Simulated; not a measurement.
# Y2, r2SCAN: a self-consistent calculation at fixed positions

Program: an electronic-structure code (development build), plane waves with its own PAW datasets. The system is an isolated atom, molecule or cluster in a periodic box.

## Input

Lengths are in Å, energies in eV and positions fractional. Keys for the starting density, mixing and convergence are left out.

```yaml
crystal:
  lattice:
    - [13.721828, 0.0, 0.0]
    - [0.0, 13.451189, 0.0]
    - [0.0, 0.0, 11.397381]
  atoms:
    - { symbol: "Y", position: [0.998518, 0.988106, 0.798227] }
    - { symbol: "Y", position: [0.848464, 0.099844, 0.04034] }
kpoints:
  mp_grid: { grid: [1, 1, 1], shift: [0.0, 0.0, 0.0] }
magnetization:
  spin_polarized: false
scf:
  occupations: { method: cold, width: 0.0789 }
  lower_state_search: "off"
hamiltonian:
  pseudopotentials: { kind: paw }
  xc: r2scan
basis:
  ecutwfc: 500
```

## Result

- Free energy: -7711.0704 eV per cell, -3855.5352 eV per atom (its zero depends on the PAW datasets)
- Energy extrapolated to zero smearing: -7711.0532 eV per cell
- Valence electrons: 22
- k-points at the start of the run: 1
- Spin: not polarised

Electrons near each atom are the smooth valence density's integral over a sphere (radii in Å: Y 1.40). The spheres may overlap, only waves up to 11 Å⁻¹ are summed, and the values aren't ionic charges.

| Atom | Electrons |
|---|---|
| Y 1 | 8.62 |
| Y 2 | 8.62 |

Long-wave Fourier components of the smooth valence density, as its integral over the cell times exp(-iG·r), in electrons:

| h k l | d, Å | Re | Im |
|---|---|---|---|
| 1 0 0 | 13.722 | 16.5 | 8.59 |
| 0 1 0 | 13.451 | 18.8 | -5.33 |
| 0 0 1 | 11.397 | 12.9 | 7.20 |
| 1 1 0 | 9.606 | 19.2 | 3.99 |
| 1 -1 0 | 9.606 | 9.81 | 9.27 |
| 1 0 1 | 8.768 | 10.3 | 15.6 |
| 1 0 -1 | 8.768 | 6.58 | -0.17 |
| 0 1 1 | 8.696 | 8.45 | 1.99 |
| 0 1 -1 | 8.696 | 12.6 | -12.6 |
| 1 1 1 | 7.345 | 11.3 | 9.71 |
| 1 1 -1 | 7.345 | 11.3 | -3.53 |
| 1 -1 1 | 7.345 | 5.58 | 17.6 |
| 1 -1 -1 | 7.345 | 0.05 | 0.01 |
| 2 0 0 | 6.861 | 6.11 | 8.75 |

This state isn't known to be the ground state.
